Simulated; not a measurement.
# O3LaAs, HSE06 with spin-orbit coupling: a self-consistent calculation at fixed positions

Program: an electronic-structure code (development build), plane waves with its own PAW datasets. The cell is a known structure type with other elements put in, then strained and with its atoms displaced. It was generated, and needn't be a real material.

## Input

Lengths are in Å, energies in eV and positions fractional. Keys for the starting density, mixing and convergence are left out.

```yaml
crystal:
  lattice:
    - [3.990734, -0.261495, 0.018371]
    - [-0.261495, 3.99941, 0.003397]
    - [0.018371, 0.003397, 4.142984]
  atoms:
    - { symbol: O, position: [0.479256, 0.49964, 0.010919] }
    - { symbol: O, position: [0.998933, 0.493787, 0.493532] }
    - { symbol: O, position: [0.50069, 0.016921, 0.480901] }
    - { symbol: La, position: [0.99877, 0.986829, 0.970527] }
    - { symbol: As, position: [0.502679, 0.510079, 0.494293] }
kpoints:
  mp_grid: { grid: [3, 3, 3], shift: [0, 0, 0] }
magnetization:
  noncollinear: true
  spin_orbit: true
scf:
  occupations: { method: fermi_dirac, width: 0.0722 }
hamiltonian:
  pseudopotentials: { kind: paw_fr }
  xc: hse06
basis:
  ecutwfc: 420
```

## Result

The hybrid ran on the mesh above. Its free energy and density were then corrected to a 5×5×4 mesh, by adding the change that a PBE run showed between the two meshes.

- Free energy: -12812.7381 eV per cell, -2562.5476 eV per atom (its zero depends on the PAW datasets)
- Valence electrons: 44
- k-points at the start of the run: 14
- Spin: spinor wavefunctions, with every site's spin moment under 0.01 μB

Electrons near each atom are the smooth valence density's integral over a sphere (radii in Å: O 0.95, La 1.40, As 1.40). The spheres may overlap, only waves up to 11 Å⁻¹ are summed, and the values aren't ionic charges.

| Atom | Electrons |
|---|---|
| O 1 | 5.71 |
| O 2 | 5.72 |
| O 3 | 5.72 |
| La 4 | 7.97 |
| As 5 | 14.66 |

Long-wave Fourier components of the smooth valence density, as its integral over the cell times exp(-iG·r), in electrons:

| h k l | d, Å | Re | Im |
|---|---|---|---|
| 0 0 1 | 4.143 | -11.0 | -0.47 |
| 0 1 0 | 3.974 | -10.9 | 0.47 |
| 1 0 0 | 3.965 | -10.9 | -0.38 |
| 1 -1 0 | 3.010 | 9.35 | 0.44 |
| 1 0 1 | 2.878 | 8.82 | 0.88 |
| 0 1 1 | 2.872 | 8.73 | 1.23 |
| 0 1 -1 | 2.864 | 8.92 | -0.64 |
| 1 0 -1 | 2.851 | 8.81 | -2.39 |
| 1 1 0 | 2.640 | 7.99 | 0.34 |
| 1 -1 1 | 2.441 | 5.52 | 0.72 |
| 1 -1 -1 | 2.429 | 5.40 | -0.40 |
| 1 1 1 | 2.234 | 4.50 | 1.51 |
| 1 1 -1 | 2.219 | 4.37 | 0.65 |
| 0 0 2 | 2.071 | 18.3 | 1.62 |

This state isn't known to be the ground state.
